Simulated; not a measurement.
# Cs2NiF6Na, a composed functional: a self-consistent calculation at fixed positions

Program: an electronic-structure code (development build), plane waves with its own PAW datasets. The cell is a known structure type with other elements put in, at an estimated volume. It was generated, and needn't be a real material.

## Input

Lengths are in Å, energies in eV and positions fractional. Keys for the starting density, mixing and convergence are left out.

```yaml
crystal:
  lattice:
    - [0.0, 4.307249, 4.307249]
    - [4.307249, 0.0, 4.307249]
    - [4.307249, 4.307249, 0.0]
  atoms:
    - { symbol: Cs, position: [0.25, 0.25, 0.25] }
    - { symbol: Cs, position: [0.75, 0.75, 0.75] }
    - { symbol: Ni, position: [0.0, 0.0, 0.0] }
    - { symbol: F, position: [0.7769, 0.2231, 0.2231] }
    - { symbol: F, position: [0.2231, 0.7769, 0.2231] }
    - { symbol: F, position: [0.2231, 0.7769, 0.7769] }
    - { symbol: F, position: [0.7769, 0.2231, 0.7769] }
    - { symbol: F, position: [0.2231, 0.2231, 0.7769] }
    - { symbol: F, position: [0.7769, 0.7769, 0.2231] }
    - { symbol: Na, position: [0.5, 0.5, 0.5] }
kpoints:
  mp_grid: { grid: [4, 4, 4], shift: [0.0, 0.0, 0.0] }
magnetization:
  spin_polarized: false
scf:
  occupations: { method: gaussian, width: 0.2547 }
  lower_state_search: "off"
hamiltonian:
  pseudopotentials: { kind: paw }
  xc: { exchange: { pbe: 0.62, rpw86: 0.38 }, correlation: pbesol }
basis:
  ecutwfc: 420
```

## Result

- Free energy: -23633.3115 eV per cell, -2363.3312 eV per atom (its zero depends on the PAW datasets)
- Energy extrapolated to zero smearing: -23633.2061 eV per cell
- Valence electrons: 87
- k-points at the start of the run: 8
- Spin: not polarised

Electrons near each atom are the smooth valence density's integral over a sphere (radii in Å: Cs 1.40, Ni 1.38, F 0.96, Na 1.40). The spheres may overlap, only waves up to 11 Å⁻¹ are summed, and the values aren't ionic charges.

| Atom | Electrons |
|---|---|
| Cs 1 | 6.75 |
| Cs 2 | 6.75 |
| Ni 3 | 18.23 |
| F 4 | 6.68 |
| F 5 | 6.68 |
| F 6 | 6.68 |
| F 7 | 6.68 |
| F 8 | 6.68 |
| F 9 | 6.68 |
| Na 10 | 8.26 |

Long-wave Fourier components of the smooth valence density, as the integral over the cell of the density times exp(-iG·r), in electrons:

| h k l | d, Å | Re | Im |
|---|---|---|---|
| 0 0 1 | 4.974 | 14.6 | 0.00 |
| 0 1 0 | 4.974 | 14.6 | 0.00 |
| 1 0 0 | 4.974 | 14.6 | 0.00 |
| 1 1 1 | 4.974 | 14.6 | 0.00 |
| 0 1 1 | 4.307 | 25.7 | 0.00 |
| 1 0 1 | 4.307 | 25.7 | 0.00 |
| 1 1 0 | 4.307 | 25.7 | 0.00 |
| 0 1 -1 | 3.046 | 16.4 | 0.00 |
| 1 0 -1 | 3.046 | 16.4 | 0.00 |
| 1 1 2 | 3.046 | 16.4 | 0.00 |
| 1 2 1 | 3.046 | 16.4 | 0.00 |
| 1 -1 0 | 3.046 | 16.4 | 0.00 |
| 2 1 1 | 3.046 | 16.4 | 0.00 |
| 0 1 2 | 2.597 | 4.64 | 0.00 |

This state isn't known to be the ground state. Spin polarisation was switched off, and a magnetic state may lie much lower.
